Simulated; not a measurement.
# LiBiF6, a composed functional: a self-consistent calculation at fixed positions

Program: an electronic-structure code (development build), plane waves with its own PAW datasets. The cell is strained, with displaced atoms. It was generated, and needn't be a real material.

## Input

Lengths are in Å, energies in eV and positions fractional. Keys for the starting density, mixing and convergence are left out.

```yaml
crystal:
  lattice:
    - [5.40371, -0.102731, -0.005034]
    - [-2.790823, 4.34438, 0.089851]
    - [0.054781, -2.771239, 4.254722]
  atoms:
    - { symbol: Li, position: [0.503269, 0.004488, 0.499922] }
    - { symbol: Bi, position: [0.997183, 0.009826, 0.000907] }
    - { symbol: F, position: [0.399632, 0.218279, 0.240719] }
    - { symbol: F, position: [0.038182, 0.435541, 0.230679] }
    - { symbol: F, position: [0.824926, 0.850182, 0.232441] }
    - { symbol: F, position: [0.609701, 0.785319, 0.768034] }
    - { symbol: F, position: [0.964212, 0.562204, 0.754045] }
    - { symbol: F, position: [0.17078, 0.149304, 0.762017] }
kpoints:
  mp_grid: { grid: [4, 5, 4], shift: [0.0, 0.0, 0.5] }
magnetization:
  spin_polarized: false
scf:
  occupations: { method: fermi_dirac }
  lower_state_search: "off"
hamiltonian:
  pseudopotentials: { kind: paw }
  xc: { exchange: { rpw86: 0.11, pbe: 0.89 }, correlation: pbe }
basis:
  ecutwfc: 420
```

## Result

- Free energy: -17460.2417 eV per cell, -2182.5302 eV per atom (its zero depends on the PAW datasets)
- Energy extrapolated to zero smearing: -17460.2417 eV per cell
- Valence electrons: 60
- k-points at the start of the run: 40
- Spin: not polarised

Electrons near each atom are the smooth valence density's integral over a sphere (radii in Å: Li 1.40, Bi 1.40, F 0.96). The spheres may overlap, only waves up to 11 Å⁻¹ are summed, and the values aren't ionic charges.

| Atom | Electrons |
|---|---|
| Li 1 | 2.40 |
| Bi 2 | 15.47 |
| F 3 | 6.78 |
| F 4 | 6.83 |
| F 5 | 6.95 |
| F 6 | 6.85 |
| F 7 | 6.76 |
| F 8 | 6.97 |

Long-wave Fourier components of the smooth valence density, as the integral over the cell of the density times exp(-iG·r), in electrons:

| h k l | d, Å | Re | Im |
|---|---|---|---|
| 1 -1 0 | 4.411 | 15.9 | 0.96 |
| 0 0 1 | 4.310 | 11.4 | -0.02 |
| 1 0 0 | 4.270 | 16.3 | 0.49 |
| 0 1 -1 | 4.021 | 14.8 | -0.27 |
| 1 -1 1 | 3.736 | 10.1 | 1.45 |
| 1 0 -1 | 3.652 | 11.2 | -0.04 |
| 0 1 0 | 3.643 | 9.51 | -0.72 |
| 2 -1 0 | 2.700 | -3.93 | 1.32 |
| 1 -1 -1 | 2.684 | 11.0 | 1.12 |
| 1 0 1 | 2.650 | 9.36 | 0.66 |
| 1 -2 1 | 2.569 | -3.24 | 0.45 |
| 0 1 -2 | 2.531 | 10.1 | -1.01 |
| 1 1 -1 | 2.486 | -7.20 | -0.26 |
| 2 -1 -1 | 2.289 | -16.4 | 1.15 |

This state isn't known to be the ground state.
